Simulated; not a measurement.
# K2TiF6, a composed functional: a self-consistent calculation at fixed positions

Program: an electronic-structure code (development build), plane waves with its own PAW datasets. The cell is disordered. It was generated, and needn't be a real material.

## Input

Lengths are in Å, energies in eV and positions fractional. Keys for the starting density, mixing and convergence are left out.

```yaml
crystal:
  lattice:
    - [4.914447, -0.274157, -0.701814]
    - [1.074427, 5.278284, -1.040037]
    - [-0.037854, -0.548269, 5.362208]
  atoms:
    - { symbol: K, position: [0.172162, 0.348562, 0.992261] }
    - { symbol: K, position: [0.758884, 0.229624, 0.403515] }
    - { symbol: Ti, position: [0.05395, 0.748705, 0.626922] }
    - { symbol: F, position: [0.668329, 0.587794, 0.161483] }
    - { symbol: F, position: [0.529012, 0.681064, 0.641125] }
    - { symbol: F, position: [0.078558, 0.898906, 0.079721] }
    - { symbol: F, position: [0.50706, 0.905853, 0.499889] }
    - { symbol: F, position: [0.768899, 0.061964, 0.90045] }
    - { symbol: F, position: [0.563141, 0.509812, 0.846336] }
kpoints:
  mp_grid: { grid: [4, 4, 4], shift: [0.0, 0.0, 0.0] }
magnetization:
  spin_polarized: false
scf:
  occupations: { method: tetrahedron }
  lower_state_search: "off"
hamiltonian:
  pseudopotentials: { kind: paw }
  xc: { exchange: { pbe: 0.87, b88: 0.13 }, correlation: pbe }
basis:
  ecutwfc: 420
```

## Result

- Free energy: -10419.9227 eV per cell, -1157.7692 eV per atom (its zero depends on the PAW datasets)
- Valence electrons: 72
- k-points at the start of the run: 36
- Spin: not polarised

Electrons near each atom are the smooth valence density's integral over a sphere (radii in Å: K 1.40, Ti 1.40, F 0.96). The spheres may overlap, only waves up to 11 Å⁻¹ are summed, and the values aren't ionic charges.

| Atom | Electrons |
|---|---|
| K 1 | 7.87 |
| K 2 | 7.92 |
| Ti 3 | 10.31 |
| F 4 | 6.64 |
| F 5 | 6.67 |
| F 6 | 6.65 |
| F 7 | 6.65 |
| F 8 | 6.67 |
| F 9 | 6.65 |

Long-wave Fourier components of the smooth valence density, as its integral over the cell times exp(-iG·r), in electrons:

| h k l | d, Å | Re | Im |
|---|---|---|---|
| 0 1 0 | 5.207 | -1.08 | 11.4 |
| 0 0 1 | 5.137 | 2.34 | 8.59 |
| 1 0 0 | 4.878 | -2.75 | 10.7 |
| 0 1 -1 | 4.282 | 3.17 | -7.49 |
| 1 1 0 | 3.823 | 13.2 | -2.32 |
| 1 0 -1 | 3.726 | 4.79 | 0.21 |
| 1 1 -1 | 3.577 | 8.90 | -0.61 |
| 1 0 1 | 3.374 | 9.32 | -5.36 |
| 1 -1 0 | 3.344 | 4.15 | 2.34 |
| 0 1 1 | 3.244 | -11.1 | -10.5 |
| 1 -1 1 | 2.949 | 12.1 | 1.74 |
| 1 1 1 | 2.727 | -2.93 | 4.69 |
| 1 -1 -1 | 2.676 | 19.7 | -1.53 |
| 0 2 -1 | 2.626 | 11.4 | 2.69 |

This state isn't known to be the ground state.
